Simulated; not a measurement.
# Ti6Si2C4, a composed functional: a self-consistent calculation at fixed positions

Program: an electronic-structure code (development build), plane waves with its own PAW datasets. The cell is strained, with displaced atoms. It was generated, and needn't be a real material.

## Input

Lengths are in Å, energies in eV and positions fractional. Keys for the starting density, mixing and convergence are left out.

```yaml
crystal:
  lattice:
    - [1.525636, 2.602909, -0.013265]
    - [-1.509867, 2.593804, 0.005208]
    - [-0.106481, -0.026813, 17.424598]
  atoms:
    - { symbol: Ti, position: [0.006234, 0.996027, 6.0e-06] }
    - { symbol: Ti, position: [0.0333, 0.021345, 0.499163] }
    - { symbol: Ti, position: [0.66235, 0.694121, 0.131804] }
    - { symbol: Ti, position: [0.339731, 0.316036, 0.633048] }
    - { symbol: Ti, position: [0.64898, 0.669718, 0.364363] }
    - { symbol: Ti, position: [0.308814, 0.346365, 0.864921] }
    - { symbol: Si, position: [0.006098, 0.978433, 0.246716] }
    - { symbol: Si, position: [0.935304, 0.998472, 0.754473] }
    - { symbol: C, position: [0.340152, 0.309807, 0.073632] }
    - { symbol: C, position: [0.659186, 0.675425, 0.576753] }
    - { symbol: C, position: [0.339686, 0.317794, 0.42972] }
    - { symbol: C, position: [0.691645, 0.661388, 0.929589] }
kpoints:
  mp_grid: { grid: [7, 7, 1], shift: [0.0, 0.0, 0.5] }
magnetization:
  spin_polarized: false
scf:
  occupations: { method: fermi_dirac }
  lower_state_search: "off"
hamiltonian:
  pseudopotentials: { kind: paw }
  xc:
    exchange: { pbe: { weight: 1.0, kappa: 0.842, mu: 0.256 } }
    correlation: pbe
basis:
  ecutwfc: 420
```

## Result

- Free energy: -17367.1722 eV per cell, -1447.2643 eV per atom (its zero depends on the PAW datasets)
- Energy extrapolated to zero smearing: -17367.0801 eV per cell
- Valence electrons: 96
- k-points at the start of the run: 25
- Spin: not polarised

Electrons near each atom are the smooth valence density's integral over a sphere (radii in Å: Ti 1.40, Si 1.40, C 1.06). The spheres may overlap, only waves up to 11 Å⁻¹ are summed, and the values aren't ionic charges.

| Atom | Electrons |
|---|---|
| Ti 1 | 11.73 |
| Ti 2 | 11.71 |
| Ti 3 | 11.74 |
| Ti 4 | 11.69 |
| Ti 5 | 11.49 |
| Ti 6 | 11.60 |
| Si 7 | 3.41 |
| Si 8 | 3.43 |
| C 9 | 4.14 |
| C 10 | 4.12 |
| C 11 | 4.09 |
| C 12 | 4.08 |

Long-wave Fourier components of the smooth valence density, as the integral over the cell of the density times exp(-iG·r), in electrons:

| h k l | d, Å | Re | Im |
|---|---|---|---|
| 0 0 1 | 17.424 | 0.32 | 0.04 |
| 0 0 2 | 8.712 | 19.7 | -0.20 |
| 0 0 3 | 5.808 | -0.03 | -0.23 |
| 0 0 4 | 4.356 | -16.5 | -1.00 |
| 0 0 5 | 3.485 | 0.18 | -0.54 |
| 0 0 6 | 2.904 | 13.0 | 1.63 |
| 1 0 0 | 2.628 | -2.99 | -1.96 |
| 0 1 0 | 2.614 | -0.99 | -0.32 |
| 1 0 -1 | 2.603 | -11.6 | 0.20 |
| 1 1 0 | 2.598 | -4.75 | -2.16 |
| 1 0 1 | 2.594 | 14.5 | 2.41 |
| 0 1 1 | 2.589 | 13.7 | 0.85 |
| 0 1 -1 | 2.582 | -13.9 | 2.72 |
| 1 1 -1 | 2.571 | 12.4 | 2.96 |

This state isn't known to be the ground state.
